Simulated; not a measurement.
# AsV, HSE06: a self-consistent calculation at fixed positions

Program: an electronic-structure code (development build), plane waves with its own PAW datasets. The cell is a known structure type with other elements put in, then strained and with its atoms displaced. It was generated, and needn't be a real material.

## Input

Lengths are in Å, energies in eV and positions fractional. Keys for the starting density, mixing and convergence are left out.

```yaml
crystal:
  lattice:
    - [3.272798, 0.013577, 0.024898]
    - [0.013577, 3.100298, -0.032316]
    - [0.024898, -0.032316, 3.007054]
  atoms:
    - { symbol: As, position: [0.993691, 0.013034, 0.974113], spin: 0.0 }
    - { symbol: V, position: [0.486799, 0.504851, 0.502692], spin: 2.0 }
kpoints:
  mp_grid: { grid: [6, 6, 6], shift: [0, 0, 0] }
magnetization:
  spin_polarized: true
scf:
  occupations: { method: fermi_dirac }
hamiltonian:
  pseudopotentials: { kind: paw }
  xc: hse06
basis:
  ecutwfc: 420
```

## Result

- Free energy: -7768.7906 eV per cell, -3884.3953 eV per atom (its zero depends on the PAW datasets)
- Energy extrapolated to zero smearing: -7768.7800 eV per cell
- Valence electrons: 28
- k-points at the start of the run: 112
- Spin: collinear
- Total spin moment of the cell: about 2.5 μB

Electrons near each atom are the smooth valence density's integral over a sphere (radii in Å: As 1.40, V 1.40). The spheres may overlap, only waves up to 11 Å⁻¹ are summed, and the values aren't ionic charges. The spin moments are the program's own, from other spheres that don't overlap.

| Atom | Electrons | Spin moment, μB |
|---|---|---|
| As 1 | 14.30 | -0.23 |
| V 2 | 12.17 | 2.33 |

Long-wave Fourier components of the smooth valence density, as its integral over the cell times exp(-iG·r), in electrons:

| h k l | d, Å | Re | Im |
|---|---|---|---|
| 1 0 0 | 3.272 | 1.77 | -0.32 |
| 0 1 0 | 3.100 | 1.71 | -0.59 |
| 0 0 1 | 3.006 | 1.61 | 1.80 |
| 1 1 0 | 2.260 | 14.6 | 0.01 |
| 1 -1 0 | 2.241 | 14.3 | 1.70 |
| 1 0 1 | 2.232 | 14.2 | 2.02 |
| 1 0 -1 | 2.196 | 14.1 | -0.32 |
| 0 1 -1 | 2.181 | 13.9 | -1.97 |
| 0 1 1 | 2.135 | 13.7 | 0.32 |
| 1 -1 1 | 1.820 | 1.07 | 1.31 |
| 1 1 -1 | 1.810 | 1.18 | -1.65 |
| 1 1 1 | 1.803 | 1.25 | 0.58 |
| 1 -1 -1 | 1.774 | 1.31 | -0.90 |
| 2 0 0 | 1.636 | 9.91 | 1.16 |

This state isn't known to be the ground state.
